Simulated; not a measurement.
# O7Sn2Mg2, r2SCAN: a self-consistent calculation at fixed positions

Program: an electronic-structure code (development build), plane waves with its own PAW datasets. The cell is a known structure type with other elements put in, then strained and with its atoms displaced. It was generated, and needn't be a real material.

## Input

Lengths are in Å, energies in eV and positions fractional. Keys for the starting density, mixing and convergence are left out.

```yaml
crystal:
  lattice:
    - [3.370039, 4.329283, -0.00282]
    - [3.313776, -4.285738, -0.045519]
    - [1.193358, -0.015645, -4.58496]
  atoms:
    - { symbol: O, position: [0.39298, 0.060203, 0.281952] }
    - { symbol: O, position: [0.937661, 0.593839, 0.714427] }
    - { symbol: O, position: [0.598748, 0.950973, 0.710456] }
    - { symbol: O, position: [0.038852, 0.384942, 0.309589] }
    - { symbol: Sn, position: [0.219522, 0.21822, 0.117638] }
    - { symbol: Sn, position: [0.765623, 0.770563, 0.895528] }
    - { symbol: O, position: [0.428916, 0.39535, 0.756588] }
    - { symbol: O, position: [0.595873, 0.589951, 0.223246] }
    - { symbol: O, position: [0.989349, 0.991608, 0.001764] }
    - { symbol: Mg, position: [0.289068, 0.690413, 0.511626] }
    - { symbol: Mg, position: [0.698941, 0.309623, 0.503366] }
kpoints:
  mp_grid: { grid: [4, 4, 4], shift: [0.0, 0.0, 0.0] }
magnetization:
  spin_polarized: false
scf:
  occupations: { method: tetrahedron }
  lower_state_search: "off"
hamiltonian:
  pseudopotentials: { kind: paw }
  xc: r2scan
basis:
  ecutwfc: 500
```

## Result

- Free energy: -19901.3840 eV per cell, -1809.2167 eV per atom (its zero depends on the PAW datasets)
- Valence electrons: 90
- k-points at the start of the run: 36
- Spin: not polarised

Electrons near each atom are the smooth valence density's integral over a sphere (radii in Å: O 0.95, Sn 1.40, Mg 1.40). The spheres may overlap, only waves up to 11 Å⁻¹ are summed, and the values aren't ionic charges.

| Atom | Electrons |
|---|---|
| O 1 | 5.97 |
| O 2 | 5.87 |
| O 3 | 5.87 |
| O 4 | 5.86 |
| Sn 5 | 14.78 |
| Sn 6 | 15.20 |
| O 7 | 5.78 |
| O 8 | 5.92 |
| O 9 | 6.13 |
| Mg 10 | 9.46 |
| Mg 11 | 10.01 |

Long-wave Fourier components of the smooth valence density, as its integral over the cell times exp(-iG·r), in electrons:

| h k l | d, Å | Re | Im |
|---|---|---|---|
| 1 0 0 | 5.204 | -3.97 | 1.70 |
| 0 1 0 | 5.129 | -4.47 | -0.99 |
| 0 0 1 | 4.576 | 0.59 | 0.31 |
| 1 -1 0 | 4.307 | 11.6 | -1.93 |
| 1 0 1 | 3.844 | -6.07 | -0.06 |
| 0 1 1 | 3.843 | -3.35 | 0.69 |
| 1 1 0 | 3.228 | -10.9 | -1.54 |
| 1 -1 -1 | 3.152 | 32.5 | 1.63 |
| 1 0 -1 | 3.136 | 22.6 | 2.56 |
| 1 -1 1 | 3.120 | 32.6 | -1.73 |
| 0 1 -1 | 3.103 | 25.3 | 2.65 |
| 1 1 1 | 3.034 | -33.6 | -0.25 |
| 2 -1 0 | 2.639 | 6.55 | 2.57 |
| 1 -2 0 | 2.609 | 9.54 | 1.08 |

This state isn't known to be the ground state.
